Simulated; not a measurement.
# CsYb2F7, r2SCAN: a self-consistent calculation at fixed positions

Program: an electronic-structure code (development build), plane waves with its own PAW datasets. The cell is a known structure type with other elements put in, then strained and with its atoms displaced. It was generated, and needn't be a real material.

## Input

Lengths are in Å, energies in eV and positions fractional. Keys for the starting density, mixing and convergence are left out.

```yaml
crystal:
  lattice:
    - [6.678381, 0.008626, 0.070358]
    - [0.005572, 4.395846, 0.028216]
    - [-2.817336, 0.034999, 5.897857]
  atoms:
    - { symbol: Cs, position: [0.493376, 0.511246, 0.981049] }
    - { symbol: Yb, position: [0.211287, 0.004805, 0.309244] }
    - { symbol: Yb, position: [0.828439, 0.003265, 0.744324] }
    - { symbol: F, position: [0.52066, 0.952664, 0.298804] }
    - { symbol: F, position: [0.441556, 0.974395, 0.644519] }
    - { symbol: F, position: [0.17221, 0.015399, 0.976097] }
    - { symbol: F, position: [0.841134, 0.004279, 0.04601] }
    - { symbol: F, position: [0.201137, 0.477562, 0.290334] }
    - { symbol: F, position: [0.752158, 0.572206, 0.69314] }
    - { symbol: F, position: [0.946886, 0.879801, 0.454231] }
kpoints:
  mp_grid: { grid: [3, 4, 3], shift: [0.5, 0.0, 0.5] }
magnetization:
  spin_polarized: false
scf:
  occupations: { method: fermi_dirac }
  lower_state_search: standard
hamiltonian:
  pseudopotentials: { kind: paw }
  xc: r2scan
basis:
  ecutwfc: 500
```

## Result

- Free energy: -38981.4094 eV per cell, -3898.1409 eV per atom (its zero depends on the PAW datasets)
- Energy extrapolated to zero smearing: -38981.1385 eV per cell
- Valence electrons: 106
- k-points at the start of the run: 19
- Spin: not polarised

Electrons near each atom are the smooth valence density's integral over a sphere (radii in Å: Cs 1.40, Yb 1.40, F 0.96). The spheres may overlap, only waves up to 11 Å⁻¹ are summed, and the values aren't ionic charges.

| Atom | Electrons |
|---|---|
| Cs 1 | 6.70 |
| Yb 2 | 22.17 |
| Yb 3 | 22.28 |
| F 4 | 6.74 |
| F 5 | 6.77 |
| F 6 | 6.81 |
| F 7 | 6.82 |
| F 8 | 6.76 |
| F 9 | 6.78 |
| F 10 | 6.69 |

Long-wave Fourier components of the smooth valence density, as its integral over the cell times exp(-iG·r), in electrons:

| h k l | d, Å | Re | Im |
|---|---|---|---|
| 1 0 0 | 6.056 | 10.7 | -1.45 |
| 0 0 1 | 5.927 | -5.53 | -2.02 |
| 1 0 -1 | 5.569 | 40.8 | 2.73 |
| 0 1 0 | 4.396 | 51.2 | 7.86 |
| 1 1 0 | 3.571 | 8.61 | -1.23 |
| 1 0 1 | 3.553 | -38.2 | 5.08 |
| 0 1 1 | 3.553 | -6.98 | -7.50 |
| 1 -1 0 | 3.544 | 19.0 | -1.43 |
| 0 1 -1 | 3.509 | -4.20 | -4.69 |
| 1 -1 -1 | 3.459 | 23.3 | 2.73 |
| 1 1 -1 | 3.442 | 27.4 | -3.34 |
| 2 0 -1 | 3.323 | 24.9 | -2.77 |
| 1 0 -2 | 3.259 | -19.6 | -8.00 |
| 2 0 0 | 3.028 | -22.1 | 9.48 |

This state isn't known to be the ground state.
